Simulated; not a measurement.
# Ru2Cr4, a composed functional: a self-consistent calculation at fixed positions

Program: an electronic-structure code (development build), plane waves with its own PAW datasets. The cell is a known structure type with other elements put in, at an estimated volume. It was generated, and needn't be a real material.

## Input

Lengths are in Å, energies in eV and positions fractional. Keys for the starting density, mixing and convergence are left out.

```yaml
crystal:
  lattice:
    - [0.0, 4.21988505, 4.21988505]
    - [4.21988505, 0.0, 4.21988505]
    - [4.21988505, 4.21988505, 0.0]
  atoms:
    - { symbol: Ru, position: [0.0, 0.0, 0.0] }
    - { symbol: Ru, position: [0.25, 0.25, 0.25] }
    - { symbol: Cr, position: [0.625, 0.625, 0.625] }
    - { symbol: Cr, position: [0.125, 0.625, 0.625] }
    - { symbol: Cr, position: [0.625, 0.625, 0.125] }
    - { symbol: Cr, position: [0.625, 0.125, 0.625] }
kpoints:
  mp_grid: { grid: [4, 4, 4], shift: [0.0, 0.0, 0.0] }
magnetization:
  spin_polarized: false
scf:
  occupations: { method: methfessel_paxton, width: 0.0289 }
  lower_state_search: "off"
hamiltonian:
  pseudopotentials: { kind: paw }
  xc:
    exchange: { pbe: { weight: 1.0, kappa: 0.95, mu: 0.2665 } }
    correlation: { pbe: { weight: 1.0, beta: 0.0762 } }
basis:
  ecutwfc: 420
```

## Result

- Free energy: -25379.0500 eV per cell, -4229.8417 eV per atom (its zero depends on the PAW datasets)
- Energy extrapolated to zero smearing: -25379.0501 eV per cell
- Valence electrons: 88
- k-points at the start of the run: 8
- Spin: not polarised

Electrons near each atom are the smooth valence density's integral over a sphere (radii in Å: Ru 1.40, Cr 1.40). The spheres may overlap, only waves up to 11 Å⁻¹ are summed, and the values aren't ionic charges.

| Atom | Electrons |
|---|---|
| Ru 1 | 14.35 |
| Ru 2 | 14.35 |
| Cr 3 | 12.67 |
| Cr 4 | 12.67 |
| Cr 5 | 12.67 |
| Cr 6 | 12.67 |

Long-wave Fourier components of the smooth valence density, as its integral over the cell times exp(-iG·r), in electrons:

| h k l | d, Å | Re | Im |
|---|---|---|---|
| 0 0 1 | 4.873 | -3.59 | 3.59 |
| 0 1 0 | 4.873 | -3.59 | 3.59 |
| 1 0 0 | 4.873 | -3.59 | 3.59 |
| 1 1 1 | 4.873 | -3.59 | -3.59 |
| 0 1 -1 | 2.984 | 19.1 | 0.00 |
| 1 0 -1 | 2.984 | 19.1 | 0.00 |
| 1 1 2 | 2.984 | 19.1 | 0.00 |
| 1 2 1 | 2.984 | 19.1 | 0.00 |
| 1 -1 0 | 2.984 | 19.1 | 0.00 |
| 2 1 1 | 2.984 | 19.1 | 0.00 |
| 0 1 2 | 2.545 | 19.6 | 19.6 |
| 0 2 1 | 2.545 | 19.6 | 19.6 |
| 1 0 2 | 2.545 | 19.6 | 19.6 |
| 1 1 -1 | 2.545 | 19.6 | -19.6 |

This state isn't known to be the ground state.
